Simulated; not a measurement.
# Co3SmB2, a composed functional: a self-consistent calculation at fixed positions

Program: an electronic-structure code (development build), plane waves with its own PAW datasets. The cell matches entry 1510623 of the Crystallography Open Database, at 1.041 times its volume per atom.

## Input

Lengths are in Å, energies in eV and positions fractional. Keys for the starting density, mixing and convergence are left out.

```yaml
crystal:
  lattice:
    - [2.574099, 4.458468, 0.0]
    - [-2.574099, 4.458468, 0.0]
    - [0.0, 0.0, 3.072296]
  atoms:
    - { symbol: Co, position: [0.5, 0.5, 0.5] }
    - { symbol: Co, position: [0.5, 0.0, 0.5] }
    - { symbol: Co, position: [0.0, 0.5, 0.5] }
    - { symbol: Sm, position: [0.0, 0.0, 0.0] }
    - { symbol: B, position: [0.3333, 0.3334, 0.0] }
    - { symbol: B, position: [0.6666, 0.6667, 0.0] }
kpoints:
  mp_grid: { grid: [4, 4, 6], shift: [0.0, 0.0, 0.5] }
magnetization:
  spin_polarized: false
scf:
  occupations: { method: fermi_dirac }
  lower_state_search: "off"
hamiltonian:
  pseudopotentials: { kind: paw }
  xc: { exchange: { b88: 0.59, pbe: 0.41 }, correlation: pbe }
basis:
  ecutwfc: 420
```

## Result

- Free energy: -23963.8140 eV per cell, -3993.9690 eV per atom (its zero depends on the PAW datasets)
- Energy extrapolated to zero smearing: -23963.4224 eV per cell
- Valence electrons: 73
- k-points at the start of the run: 21
- Spin: not polarised

Electrons near each atom are the smooth valence density's integral over a sphere (radii in Å: Co 1.39, Sm 1.40, B 1.15). The spheres may overlap, only waves up to 11 Å⁻¹ are summed, and the values aren't ionic charges.

| Atom | Electrons |
|---|---|
| Co 1 | 17.14 |
| Co 2 | 17.14 |
| Co 3 | 17.14 |
| Sm 4 | 13.84 |
| B 5 | 2.85 |
| B 6 | 2.85 |

Long-wave Fourier components of the smooth valence density, as its integral over the cell times exp(-iG·r), in electrons:

| h k l | d, Å | Re | Im |
|---|---|---|---|
| 0 1 0 | 4.458 | -5.08 | 0.00 |
| 1 0 0 | 4.458 | -5.08 | 0.00 |
| 1 1 0 | 4.458 | -5.08 | 0.00 |
| 0 0 1 | 3.072 | -26.6 | 0.00 |
| 1 -1 0 | 2.574 | -2.32 | 0.00 |
| 1 2 0 | 2.574 | -2.32 | 0.00 |
| 2 1 0 | 2.574 | -2.32 | 0.00 |
| 0 1 1 | 2.530 | 17.6 | 0.00 |
| 0 1 -1 | 2.530 | 17.6 | 0.00 |
| 1 0 1 | 2.530 | 17.6 | 0.00 |
| 1 0 -1 | 2.530 | 17.6 | 0.00 |
| 1 1 1 | 2.530 | 17.6 | 0.00 |
| 1 1 -1 | 2.530 | 17.6 | 0.00 |
| 0 2 0 | 2.229 | 36.5 | 0.00 |

This state isn't known to be the ground state.
